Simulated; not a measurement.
# CoF6Rb2Na, PBE: a self-consistent calculation at fixed positions

Program: an electronic-structure code (development build), plane waves with its own PAW datasets. The cell is a known structure type with other elements put in, then strained and with its atoms displaced. It was generated, and needn't be a real material.

## Input

Lengths are in Å, energies in eV and positions fractional. Keys for the starting density, mixing and convergence are left out.

```yaml
crystal:
  lattice:
    - [0.109729, 4.273261, 4.325294]
    - [4.207583, 0.086589, 4.348434]
    - [4.232555, 4.321374, 0.061616]
  atoms:
    - { symbol: Co, position: [0.021678, 0.980116, 0.986348] }
    - { symbol: F, position: [0.780321, 0.220745, 0.236338] }
    - { symbol: F, position: [0.211105, 0.755443, 0.240154] }
    - { symbol: F, position: [0.228739, 0.868223, 0.693981] }
    - { symbol: F, position: [0.703544, 0.273324, 0.824758] }
    - { symbol: F, position: [0.269414, 0.19181, 0.754065] }
    - { symbol: F, position: [0.715784, 0.710402, 0.258804] }
    - { symbol: Rb, position: [0.245968, 0.286667, 0.177225] }
    - { symbol: Rb, position: [0.793705, 0.73939, 0.753205] }
    - { symbol: Na, position: [0.459347, 0.51653, 0.52766] }
kpoints:
  mp_grid: { grid: [4, 4, 4], shift: [0.5, 0.0, 0.0] }
magnetization:
  spin_polarized: false
scf:
  occupations: { method: cold, width: 0.0157 }
  lower_state_search: "off"
hamiltonian:
  pseudopotentials: { kind: paw }
  xc: pbe
basis:
  ecutwfc: 420
```

## Result

- Free energy: -18002.8258 eV per cell, -1800.2826 eV per atom (its zero depends on the PAW datasets)
- Energy extrapolated to zero smearing: -18002.8258 eV per cell
- Valence electrons: 86
- k-points at the start of the run: 32
- Spin: not polarised

Electrons near each atom are the smooth valence density's integral over a sphere (radii in Å: Co 1.39, F 0.96, Rb 1.40, Na 1.40). The spheres may overlap, only waves up to 11 Å⁻¹ are summed, and the values aren't ionic charges.

| Atom | Electrons |
|---|---|
| Co 1 | 16.96 |
| F 2 | 6.65 |
| F 3 | 6.68 |
| F 4 | 6.73 |
| F 5 | 6.67 |
| F 6 | 6.66 |
| F 7 | 6.65 |
| Rb 8 | 7.50 |
| Rb 9 | 7.48 |
| Na 10 | 8.63 |

Long-wave Fourier components of the smooth valence density, as its integral over the cell times exp(-iG·r), in electrons:

| h k l | d, Å | Re | Im |
|---|---|---|---|
| 1 1 1 | 4.997 | 8.62 | 0.60 |
| 0 0 1 | 4.902 | 11.4 | 2.06 |
| 0 1 0 | 4.861 | 10.5 | 1.43 |
| 1 0 0 | 4.825 | 8.49 | -4.23 |
| 1 1 0 | 4.305 | 22.0 | -2.42 |
| 1 0 1 | 4.252 | 22.7 | 0.43 |
| 0 1 1 | 4.163 | 21.0 | -0.12 |
| 2 1 1 | 3.038 | 17.3 | -7.79 |
| 1 1 2 | 3.023 | 16.6 | 6.05 |
| 1 2 1 | 3.023 | 20.1 | -3.44 |
| 0 1 -1 | 3.013 | 13.4 | -10.7 |
| 1 0 -1 | 2.963 | 13.7 | 3.74 |
| 1 -1 0 | 2.929 | 17.2 | -9.88 |
| 2 2 1 | 2.614 | 16.0 | -0.37 |

This state isn't known to be the ground state.
